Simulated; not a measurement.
# BaTiO3, a composed functional: a self-consistent calculation at fixed positions

Program: an electronic-structure code (development build), plane waves with its own PAW datasets. The cell matches entry 9016638 of the Crystallography Open Database, at 1.039 times its volume per atom.

## Input

Lengths are in Å, energies in eV and positions fractional. Keys for the starting density, mixing and convergence are left out.

```yaml
crystal:
  lattice:
    - [-4.03814353, 0.0, 0.0]
    - [0.0, -2.87366057, 2.88125602]
    - [0.0, 2.87366057, 2.88125602]
  atoms:
    - { symbol: Ba, position: [0.0, 0.0, 0.0] }
    - { symbol: Ti, position: [0.5, 0.5169, 0.5169], spin: 1.0 }
    - { symbol: O, position: [0.0, 0.401, 0.401] }
    - { symbol: O, position: [0.5, 0.9926, 0.5046] }
    - { symbol: O, position: [0.5, 0.5046, 0.9926] }
kpoints:
  mp_grid: { grid: [3, 3, 3], shift: [0, 0, 0] }
magnetization:
  spin_polarized: true
scf:
  occupations: { method: fermi_dirac }
hamiltonian:
  pseudopotentials: { kind: paw }
  xc: { exchange: pbe, correlation: pbe, exx: { coeff: 0.259 } }
basis:
  ecutwfc: 420
```

## Result

The hybrid ran on the mesh above. Its free energy and density were then corrected to a 5×5×5 mesh, by adding the change that a PBE run showed between the two meshes.

- Free energy: -10161.9112 eV per cell, -2032.3822 eV per atom (its zero depends on the PAW datasets)
- Valence electrons: 40
- k-points at the start of the run: 8
- Spin: collinear, with every site's spin moment under 0.01 μB

Electrons near each atom are the smooth valence density's integral over a sphere (radii in Å: Ba 1.40, Ti 1.40, O 0.95). The spheres may overlap, only waves up to 11 Å⁻¹ are summed, and the values aren't ionic charges.

| Atom | Electrons |
|---|---|
| Ba 1 | 7.47 |
| Ti 2 | 11.28 |
| O 3 | 5.71 |
| O 4 | 5.71 |
| O 5 | 5.71 |

Long-wave Fourier components of the smooth valence density, as its integral over the cell times exp(-iG·r), in electrons:

| h k l | d, Å | Re | Im |
|---|---|---|---|
| 0 1 0 | 4.069 | -7.43 | -1.74 |
| 0 0 1 | 4.069 | -7.43 | -1.74 |
| 1 0 0 | 4.038 | -8.45 | 0.00 |
| 0 1 1 | 2.881 | 2.44 | 2.60 |
| 0 1 -1 | 2.874 | 5.58 | 0.00 |
| 1 0 1 | 2.866 | 6.33 | -3.65 |
| 1 0 -1 | 2.866 | 6.33 | 3.65 |
| 1 1 0 | 2.866 | 6.33 | -3.65 |
| 1 -1 0 | 2.866 | 6.33 | 3.65 |
| 1 1 1 | 2.345 | 4.94 | 4.92 |
| 1 -1 -1 | 2.345 | 4.94 | -4.92 |
| 1 1 -1 | 2.341 | 7.26 | 0.00 |
| 1 -1 1 | 2.341 | 7.26 | 0.00 |
| 0 2 0 | 2.035 | 12.9 | 2.09 |

This state isn't known to be the ground state.
